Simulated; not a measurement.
# Cd3Au3Sm3, LDA: a self-consistent calculation at fixed positions

Program: an electronic-structure code (development build), plane waves with its own PAW datasets. The cell is a known structure type with other elements put in, at an estimated volume. It was generated, and needn't be a real material.

## Input

Lengths are in Å, energies in eV and positions fractional. Keys for the starting density, mixing and convergence are left out.

```yaml
crystal:
  lattice:
    - [3.902903, 6.760025, 0.0]
    - [-3.902903, 6.760025, 0.0]
    - [0.0, 0.0, 4.129274]
  atoms:
    - { symbol: Cd, position: [0.75076, 0.24924, 0.5] }
    - { symbol: Cd, position: [0.24924, 0.0, 0.5] }
    - { symbol: Cd, position: [0.0, 0.75076, 0.5] }
    - { symbol: Au, position: [0.0, 0.0, 0.0] }
    - { symbol: Sm, position: [0.40929, 0.59071, 0.0] }
    - { symbol: Sm, position: [0.59071, 0.0, 0.0] }
    - { symbol: Sm, position: [0.0, 0.40929, 0.0] }
    - { symbol: Au, position: [0.6667, 0.6666, 0.5] }
    - { symbol: Au, position: [0.3333, 0.3334, 0.5] }
kpoints:
  mp_grid: { grid: [3, 3, 4], shift: [0.0, 0.0, 0.5] }
magnetization:
  spin_polarized: false
scf:
  occupations: { method: fermi_dirac }
  lower_state_search: "off"
hamiltonian:
  pseudopotentials: { kind: paw }
  xc: lda
basis:
  ecutwfc: 420
```

## Result

- Free energy: -87086.8390 eV per cell, -9676.3154 eV per atom (its zero depends on the PAW datasets)
- Energy extrapolated to zero smearing: -87085.5810 eV per cell
- Valence electrons: 165
- k-points at the start of the run: 8
- Spin: not polarised

Electrons near each atom are the smooth valence density's integral over a sphere (radii in Å: Cd 1.40, Au 1.40, Sm 1.40). The spheres may overlap, only waves up to 11 Å⁻¹ are summed, and the values aren't ionic charges.

| Atom | Electrons |
|---|---|
| Cd 1 | 18.81 |
| Cd 2 | 18.81 |
| Cd 3 | 18.81 |
| Au 4 | 17.91 |
| Sm 5 | 13.66 |
| Sm 6 | 13.66 |
| Sm 7 | 13.66 |
| Au 8 | 17.88 |
| Au 9 | 17.88 |

Long-wave Fourier components of the smooth valence density, as its integral over the cell times exp(-iG·r), in electrons:

| h k l | d, Å | Re | Im |
|---|---|---|---|
| 0 1 0 | 6.760 | 9.02 | 0.00 |
| 1 0 0 | 6.760 | 9.04 | 0.00 |
| 1 1 0 | 6.760 | 9.04 | 0.00 |
| 0 0 1 | 4.129 | -29.1 | 0.00 |
| 1 2 0 | 3.903 | 13.4 | -9.76 |
| 1 -1 0 | 3.903 | 13.4 | -9.76 |
| 2 1 0 | 3.903 | 13.4 | 9.76 |
| 0 1 1 | 3.524 | 4.84 | 0.00 |
| 0 1 -1 | 3.524 | 4.84 | 0.00 |
| 1 0 1 | 3.524 | 4.82 | 0.00 |
| 1 0 -1 | 3.524 | 4.82 | 0.00 |
| 1 1 1 | 3.524 | 4.82 | 0.00 |
| 1 1 -1 | 3.524 | 4.82 | 0.00 |
| 0 2 0 | 3.380 | 3.18 | 0.00 |

This state isn't known to be the ground state.
